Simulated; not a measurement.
# Li4Ni2S10, a composed functional: a self-consistent calculation at fixed positions

Program: an electronic-structure code (development build), plane waves with its own PAW datasets. The cell is a known structure type with other elements put in, then strained and with its atoms displaced. It was generated, and needn't be a real material.

## Input

Lengths are in Å, energies in eV and positions fractional. Keys for the starting density, mixing and convergence are left out.

```yaml
crystal:
  lattice:
    - [6.811501, -0.244344, -0.153294]
    - [-0.356082, 10.455725, 0.099902]
    - [-0.075596, 0.033806, 3.488437]
  atoms:
    - { symbol: Li, position: [0.450149, 0.178623, 0.532207] }
    - { symbol: Li, position: [0.5132, 0.830889, 0.465518] }
    - { symbol: Li, position: [0.972474, 0.359321, 0.533227] }
    - { symbol: Li, position: [0.030561, 0.68141, 0.451033] }
    - { symbol: Ni, position: [0.998429, 0.977836, 0.983174] }
    - { symbol: Ni, position: [0.513901, 0.474978, 0.909229] }
    - { symbol: S, position: [0.81491, 0.080147, 0.500353] }
    - { symbol: S, position: [0.129825, 0.909599, 0.474899] }
    - { symbol: S, position: [0.301703, 0.414529, 0.532343] }
    - { symbol: S, position: [0.667984, 0.59338, 0.539608] }
    - { symbol: S, position: [0.160999, 0.186794, 0.035962] }
    - { symbol: S, position: [0.812179, 0.791947, 0.030482] }
    - { symbol: S, position: [0.693843, 0.286936, 0.037002] }
    - { symbol: S, position: [0.332176, 0.729976, 0.976346] }
    - { symbol: S, position: [0.524014, 0.984006, 0.089705] }
    - { symbol: S, position: [5.7e-05, 0.495785, 0.933024] }
kpoints:
  mp_grid: { grid: [3, 2, 5], shift: [0.5, 0.5, 0.0] }
magnetization:
  spin_polarized: false
scf:
  occupations: { method: fermi_dirac }
  lower_state_search: "off"
hamiltonian:
  pseudopotentials: { kind: paw }
  xc: { exchange: { rpw86: 0.77, slater: 0.23 }, correlation: lda }
basis:
  ecutwfc: 420
```

## Result

- Free energy: -21750.8739 eV per cell, -1359.4296 eV per atom (its zero depends on the PAW datasets)
- Energy extrapolated to zero smearing: -21750.6732 eV per cell
- Valence electrons: 108
- k-points at the start of the run: 15
- Spin: not polarised

Electrons near each atom are the smooth valence density's integral over a sphere (radii in Å: Li 1.40, Ni 1.38, S 1.32). The spheres may overlap, only waves up to 11 Å⁻¹ are summed, and the values aren't ionic charges.

| Atom | Electrons |
|---|---|
| Li 1 | 2.69 |
| Li 2 | 3.40 |
| Li 3 | 3.37 |
| Li 4 | 2.91 |
| Ni 5 | 18.25 |
| Ni 6 | 18.07 |
| S 7 | 5.14 |
| S 8 | 5.48 |
| S 9 | 5.42 |
| S 10 | 5.32 |
| S 11 | 5.15 |
| S 12 | 5.25 |
| S 13 | 5.18 |
| S 14 | 5.16 |
| S 15 | 5.17 |
| S 16 | 5.20 |

Long-wave Fourier components of the smooth valence density, as its integral over the cell times exp(-iG·r), in electrons:

| h k l | d, Å | Re | Im |
|---|---|---|---|
| 0 1 0 | 10.435 | 1.41 | 1.31 |
| 1 0 0 | 6.795 | 1.91 | 3.01 |
| 1 -1 0 | 5.883 | 28.1 | -3.97 |
| 1 1 0 | 5.522 | 27.7 | 2.99 |
| 0 2 0 | 5.218 | 27.6 | 11.4 |
| 1 -2 0 | 4.284 | -1.27 | 1.91 |
| 1 2 0 | 4.006 | 4.90 | 2.05 |
| 0 0 1 | 3.486 | 24.5 | 8.05 |
| 0 3 0 | 3.478 | -1.60 | -2.85 |
| 2 0 0 | 3.397 | 27.9 | -3.95 |
| 0 1 1 | 3.323 | 4.78 | -10.9 |
| 2 -1 0 | 3.298 | 2.78 | -0.08 |
| 0 1 -1 | 3.289 | 1.15 | 10.9 |
| 1 -3 0 | 3.187 | 24.4 | -8.04 |

This state isn't known to be the ground state.
